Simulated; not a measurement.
# La2O2Te, PBE: a self-consistent calculation at fixed positions

Program: an electronic-structure code (development build), plane waves with its own PAW datasets. The cell is strained, with displaced atoms. It was generated, and needn't be a real material.

## Input

Lengths are in Å, energies in eV and positions fractional. Keys for the starting density, mixing and convergence are left out.

```yaml
crystal:
  lattice:
    - [-0.004119, 4.184038, -0.039729]
    - [4.19943, -0.004119, 0.030054]
    - [2.049867, 2.153132, -6.641549]
  atoms:
    - { symbol: La, position: [0.347034, 0.371111, 0.303953] }
    - { symbol: La, position: [0.662132, 0.665032, 0.68569] }
    - { symbol: O, position: [0.760305, 0.249876, 0.504091] }
    - { symbol: O, position: [0.262495, 0.777148, 0.4864] }
    - { symbol: Te, position: [0.997962, 0.00136, 0.009815] }
kpoints:
  mp_grid: { grid: [5, 5, 3], shift: [0.0, 0.0, 0.5] }
magnetization:
  spin_polarized: false
scf:
  occupations: { method: fermi_dirac }
  lower_state_search: "off"
hamiltonian:
  pseudopotentials: { kind: paw }
  xc: pbe
basis:
  ecutwfc: 420
```

## Result

- Free energy: -20624.8615 eV per cell, -4124.9723 eV per atom (its zero depends on the PAW datasets)
- Energy extrapolated to zero smearing: -20624.8615 eV per cell
- Valence electrons: 50
- k-points at the start of the run: 38
- Spin: not polarised

Electrons near each atom are the smooth valence density's integral over a sphere (radii in Å: La 1.40, O 0.95, Te 1.40). The spheres may overlap, only waves up to 11 Å⁻¹ are summed, and the values aren't ionic charges.

| Atom | Electrons |
|---|---|
| La 1 | 8.19 |
| La 2 | 8.17 |
| O 3 | 5.65 |
| O 4 | 5.65 |
| Te 5 | 14.18 |

Long-wave Fourier components of the smooth valence density, as the integral over the cell of the density times exp(-iG·r), in electrons:

| h k l | d, Å | Re | Im |
|---|---|---|---|
| 0 0 1 | 6.635 | -3.60 | -1.44 |
| 0 1 0 | 4.020 | 5.54 | 0.63 |
| 1 0 1 | 4.012 | 4.33 | -0.57 |
| 0 1 1 | 3.987 | 5.20 | -0.29 |
| 1 0 0 | 3.968 | 5.16 | 0.33 |
| 0 0 2 | 3.318 | 12.9 | -1.14 |
| 1 0 2 | 3.069 | 18.7 | -0.77 |
| 0 1 -1 | 3.067 | 16.3 | -0.52 |
| 0 1 2 | 3.024 | 17.2 | -1.62 |
| 1 0 -1 | 3.011 | 17.9 | 0.15 |
| 1 -1 0 | 2.966 | 8.09 | 0.75 |
| 1 1 1 | 2.961 | 8.09 | -0.25 |
| 1 -1 1 | 2.732 | 15.0 | -0.23 |
| 1 1 2 | 2.707 | 14.2 | -1.63 |

This state isn't known to be the ground state.
